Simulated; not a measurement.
# BeBrSmH2, PBE: a self-consistent calculation at fixed positions

Program: an electronic-structure code (development build), plane waves with its own PAW datasets. The cell is a stack of two films. It was generated, and needn't be a real material.

## Input

Lengths are in Å, energies in eV and positions fractional. Keys for the starting density, mixing and convergence are left out.

```yaml
crystal:
  lattice:
    - [3.933707, -0.012637, -0.029455]
    - [1.95591, 3.246867, -0.028785]
    - [-0.056024, -0.030875, 7.440064]
  atoms:
    - { symbol: Be, position: [0.982041, 0.853055, 0.175591] }
    - { symbol: Br, position: [0.282523, 0.20859, 0.287] }
    - { symbol: Sm, position: [0.383561, 0.347186, 0.700427] }
    - { symbol: H, position: [0.745957, 0.639509, 0.819204] }
    - { symbol: H, position: [0.052765, 0.008117, 0.605612] }
kpoints:
  mp_grid: { grid: [5, 6, 3], shift: [0.0, 0.0, 0.0] }
magnetization:
  spin_polarized: false
scf:
  occupations: { method: fermi_dirac }
  lower_state_search: "off"
hamiltonian:
  pseudopotentials: { kind: paw }
  xc: pbe
basis:
  ecutwfc: 420
```

## Result

- Free energy: -11147.7722 eV per cell, -2229.5544 eV per atom (its zero depends on the PAW datasets)
- Energy extrapolated to zero smearing: -11147.3729 eV per cell
- Valence electrons: 27
- k-points at the start of the run: 46
- Spin: not polarised

Electrons near each atom are the smooth valence density's integral over a sphere (radii in Å: Be 1.31, Br 1.40, Sm 1.40, H 0.66). The spheres may overlap, only waves up to 11 Å⁻¹ are summed, and the values aren't ionic charges.

| Atom | Electrons |
|---|---|
| Be 1 | 1.51 |
| Br 2 | 6.13 |
| Sm 3 | 13.63 |
| H 4 | 0.63 |
| H 5 | 0.67 |

Long-wave Fourier components of the smooth valence density, as its integral over the cell times exp(-iG·r), in electrons:

| h k l | d, Å | Re | Im |
|---|---|---|---|
| 0 0 1 | 7.439 | -5.27 | 7.78 |
| 0 0 2 | 3.720 | -12.5 | -5.23 |
| 1 0 0 | 3.376 | -6.36 | -9.10 |
| 1 1 0 | 3.356 | -4.03 | 8.96 |
| 0 1 0 | 3.253 | -3.81 | -9.69 |
| 1 0 -1 | 3.084 | -0.45 | 8.78 |
| 1 1 -1 | 3.079 | 7.85 | -4.03 |
| 1 0 1 | 3.064 | 4.11 | -2.56 |
| 1 1 1 | 3.040 | -7.09 | -0.89 |
| 0 1 -1 | 2.990 | -3.16 | 8.90 |
| 0 1 1 | 2.971 | 4.50 | -2.29 |
| 1 1 -2 | 2.513 | -1.63 | -4.16 |
| 1 0 -2 | 2.510 | 7.46 | 2.92 |
| 1 0 2 | 2.489 | 2.08 | 7.16 |

This state isn't known to be the ground state.
